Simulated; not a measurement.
# Ag6Se4Cs2, r2SCAN: a self-consistent calculation at fixed positions

Program: an electronic-structure code (development build), plane waves with its own PAW datasets. The cell is a known structure type with other elements put in, then strained and with its atoms displaced. It was generated, and needn't be a real material.

## Input

Lengths are in Å, energies in eV and positions fractional. Keys for the starting density, mixing and convergence are left out.

```yaml
crystal:
  lattice:
    - [0.014039, 4.391098, -0.033405]
    - [8.230117, -2.169022, 0.025614]
    - [3.542546, 0.072785, -8.115792]
  atoms:
    - { symbol: Ag, position: [0.041223, 0.108635, 0.611644] }
    - { symbol: Ag, position: [0.942929, 0.865283, 0.386052] }
    - { symbol: Se, position: [0.485502, 0.02323, 0.787161] }
    - { symbol: Se, position: [0.464197, 0.966128, 0.244243] }
    - { symbol: Ag, position: [0.60451, 0.170297, 0.383528] }
    - { symbol: Ag, position: [0.418727, 0.839968, 0.619518] }
    - { symbol: Ag, position: [0.678073, 0.358449, 0.561104] }
    - { symbol: Ag, position: [0.314586, 0.64047, 0.439209] }
    - { symbol: Se, position: [0.214998, 0.387572, 0.298985] }
    - { symbol: Se, position: [0.801824, 0.615934, 0.689814] }
    - { symbol: Cs, position: [0.115196, 0.251653, 0.963979] }
    - { symbol: Cs, position: [0.806593, 0.726654, 0.061537] }
kpoints:
  mp_grid: { grid: [4, 3, 3], shift: [0.0, 0.5, 0.0] }
magnetization:
  spin_polarized: false
scf:
  occupations: { method: gaussian, width: 0.2606 }
  lower_state_search: "off"
hamiltonian:
  pseudopotentials: { kind: paw }
  xc: r2scan
basis:
  ecutwfc: 500
```

## Result

- Free energy: -78913.2773 eV per cell, -6576.1064 eV per atom (its zero depends on the PAW datasets)
- Energy extrapolated to zero smearing: -78913.2767 eV per cell
- Valence electrons: 196
- k-points at the start of the run: 19
- Spin: not polarised

Electrons near each atom are the smooth valence density's integral over a sphere (radii in Å: Ag 1.40, Se 1.40, Cs 1.40). The spheres may overlap, only waves up to 11 Å⁻¹ are summed, and the values aren't ionic charges.

| Atom | Electrons |
|---|---|
| Ag 1 | 18.12 |
| Ag 2 | 18.28 |
| Se 3 | 15.17 |
| Se 4 | 15.34 |
| Ag 5 | 18.23 |
| Ag 6 | 18.17 |
| Ag 7 | 18.05 |
| Ag 8 | 18.11 |
| Se 9 | 15.01 |
| Se 10 | 15.03 |
| Cs 11 | 6.71 |
| Cs 12 | 6.72 |

Long-wave Fourier components of the smooth valence density, as the integral over the cell of the density times exp(-iG·r), in electrons:

| h k l | d, Å | Re | Im |
|---|---|---|---|
| 0 0 1 | 8.119 | -78.3 | -1.80 |
| 0 1 0 | 7.553 | 26.8 | 2.58 |
| 0 1 1 | 7.127 | -4.63 | 0.29 |
| 0 1 -1 | 4.677 | 2.80 | -4.32 |
| 0 1 2 | 4.378 | -12.3 | 1.76 |
| 1 -1 0 | 4.216 | -20.4 | -2.35 |
| 1 0 0 | 4.216 | -22.3 | -0.09 |
| 0 2 1 | 4.108 | 31.5 | 3.06 |
| 0 0 2 | 4.059 | -7.71 | 2.19 |
| 1 0 1 | 3.951 | -8.27 | -1.95 |
| 1 -1 -1 | 3.899 | -4.10 | 2.34 |
| 0 2 0 | 3.776 | -0.48 | 1.36 |
| 1 -1 1 | 3.602 | 25.1 | 0.87 |
| 0 2 2 | 3.564 | -33.0 | -4.94 |

This state isn't known to be the ground state.
